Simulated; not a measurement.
# Pr2In2S4O2, r2SCAN: a self-consistent calculation at fixed positions

Program: an electronic-structure code (development build), plane waves with its own PAW datasets. The cell is disordered. It was generated, and needn't be a real material.

## Input

Lengths are in Å, energies in eV and positions fractional. Keys for the starting density, mixing and convergence are left out.

```yaml
crystal:
  lattice:
    - [5.348866, 0.003242, 0.497471]
    - [-0.153736, 6.116791, 0.598832]
    - [0.732627, -1.359891, 6.882847]
  atoms:
    - { symbol: Pr, position: [0.049845, 0.711649, 0.321203] }
    - { symbol: Pr, position: [0.896088, 0.957071, 0.836833] }
    - { symbol: In, position: [0.535584, 0.354357, 0.122693] }
    - { symbol: In, position: [0.494198, 0.508889, 0.534093] }
    - { symbol: S, position: [0.81429, 0.450459, 0.778525] }
    - { symbol: S, position: [0.642376, 0.08567, 0.422366] }
    - { symbol: S, position: [0.053332, 0.248119, 0.478634] }
    - { symbol: S, position: [0.213664, 0.538176, 0.891952] }
    - { symbol: O, position: [0.489667, 0.950977, 0.164677] }
    - { symbol: O, position: [0.369535, 0.045731, 0.940596] }
kpoints:
  mp_grid: { grid: [4, 3, 3], shift: [0.0, 0.0, 0.0] }
magnetization:
  spin_polarized: false
scf:
  occupations: { method: fermi_dirac }
  lower_state_search: standard
hamiltonian:
  pseudopotentials: { kind: paw }
  xc: r2scan
basis:
  ecutwfc: 500
```

## Result

- Free energy: -29878.8042 eV per cell, -2987.8804 eV per atom (its zero depends on the PAW datasets)
- Energy extrapolated to zero smearing: -29878.4170 eV per cell
- Valence electrons: 88
- k-points at the start of the run: 19
- Spin: not polarised

Electrons near each atom are the smooth valence density's integral over a sphere (radii in Å: Pr 1.40, In 1.40, S 1.32, O 0.95). The spheres may overlap, only waves up to 11 Å⁻¹ are summed, and the values aren't ionic charges.

| Atom | Electrons |
|---|---|
| Pr 1 | 10.29 |
| Pr 2 | 10.22 |
| In 3 | 11.34 |
| In 4 | 11.44 |
| S 5 | 5.27 |
| S 6 | 5.17 |
| S 7 | 5.23 |
| S 8 | 5.23 |
| O 9 | 5.40 |
| O 10 | 5.42 |

Long-wave Fourier components of the smooth valence density, as its integral over the cell times exp(-iG·r), in electrons:

| h k l | d, Å | Re | Im |
|---|---|---|---|
| 0 0 1 | 6.887 | 1.51 | -3.68 |
| 0 1 0 | 6.117 | -4.90 | -3.32 |
| 1 0 0 | 5.270 | -9.61 | 2.01 |
| 0 1 -1 | 4.815 | 9.86 | -2.91 |
| 1 0 1 | 4.640 | -7.92 | 7.08 |
| 0 1 1 | 4.366 | 11.4 | -2.16 |
| 1 1 0 | 4.001 | 10.3 | 15.0 |
| 1 -1 0 | 3.985 | 2.48 | -9.07 |
| 1 0 -1 | 3.842 | -0.59 | -10.6 |
| 1 -1 1 | 3.814 | -14.8 | 1.29 |
| 1 1 1 | 3.590 | 0.44 | 5.58 |
| 0 0 2 | 3.443 | 4.52 | 6.21 |
| 1 1 -1 | 3.342 | -12.9 | 0.24 |
| 1 0 2 | 3.177 | -10.5 | 16.1 |

This state isn't known to be the ground state.
